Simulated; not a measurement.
# Ba2YO6Re, r2SCAN: a self-consistent calculation at fixed positions

Program: an electronic-structure code (development build), plane waves with its own PAW datasets. The cell is strained, with displaced atoms. It was generated, and needn't be a real material.

## Input

Lengths are in Å, energies in eV and positions fractional. Keys for the starting density, mixing and convergence are left out.

```yaml
crystal:
  lattice:
    - [0.049017, 4.229254, 4.07959]
    - [4.371667, 0.034252, 4.094355]
    - [4.334403, 4.206755, 0.071516]
  atoms:
    - { symbol: Ba, position: [0.255655, 0.277687, 0.230559] }
    - { symbol: Ba, position: [0.744444, 0.735264, 0.753584] }
    - { symbol: "Y", position: [0.45976, 0.51064, 0.506331] }
    - { symbol: O, position: [0.770145, 0.233744, 0.239019] }
    - { symbol: O, position: [0.250195, 0.768137, 0.253975] }
    - { symbol: O, position: [0.223713, 0.794233, 0.741721] }
    - { symbol: O, position: [0.763146, 0.223815, 0.765963] }
    - { symbol: O, position: [0.244723, 0.22005, 0.779883] }
    - { symbol: O, position: [0.748697, 0.740794, 0.267994] }
    - { symbol: Re, position: [0.006078, 0.011443, 0.989152] }
kpoints:
  mp_grid: { grid: [4, 4, 4], shift: [0.5, 0.0, 0.0] }
magnetization:
  spin_polarized: false
scf:
  occupations: { method: fermi_dirac }
  lower_state_search: "off"
hamiltonian:
  pseudopotentials: { kind: paw }
  xc: r2scan
basis:
  ecutwfc: 500
```

## Result

- Free energy: -30092.5911 eV per cell, -3009.2591 eV per atom (its zero depends on the PAW datasets)
- Energy extrapolated to zero smearing: -30092.4949 eV per cell
- Valence electrons: 82
- k-points at the start of the run: 32
- Spin: not polarised

Electrons near each atom are the smooth valence density's integral over a sphere (radii in Å: Ba 1.40, Y 1.40, O 0.95, Re 1.40). The spheres may overlap, only waves up to 11 Å⁻¹ are summed, and the values aren't ionic charges.

| Atom | Electrons |
|---|---|
| Ba 1 | 7.36 |
| Ba 2 | 7.36 |
| Y 3 | 9.52 |
| O 4 | 5.69 |
| O 5 | 5.78 |
| O 6 | 5.72 |
| O 7 | 5.71 |
| O 8 | 5.88 |
| O 9 | 5.70 |
| Re 10 | 14.15 |

Long-wave Fourier components of the smooth valence density, as its integral over the cell times exp(-iG·r), in electrons:

| h k l | d, Å | Re | Im |
|---|---|---|---|
| 1 1 1 | 4.897 | 5.14 | -1.49 |
| 0 1 0 | 4.843 | 6.13 | -0.17 |
| 1 0 0 | 4.822 | 5.47 | -2.26 |
| 0 0 1 | 4.785 | 5.24 | 0.91 |
| 0 1 1 | 4.328 | 17.5 | -1.33 |
| 1 0 1 | 4.201 | 17.0 | 1.86 |
| 1 1 0 | 4.050 | 17.3 | -1.82 |
| 1 1 2 | 3.018 | 11.2 | 0.58 |
| 1 -1 0 | 3.010 | 11.4 | 0.98 |
| 1 2 1 | 2.988 | 10.9 | -1.39 |
| 2 1 1 | 2.936 | 10.2 | 2.51 |
| 1 0 -1 | 2.927 | 10.5 | -0.64 |
| 0 1 -1 | 2.896 | 10.3 | -6.27 |
| 1 2 2 | 2.607 | -1.24 | -0.35 |

This state isn't known to be the ground state.
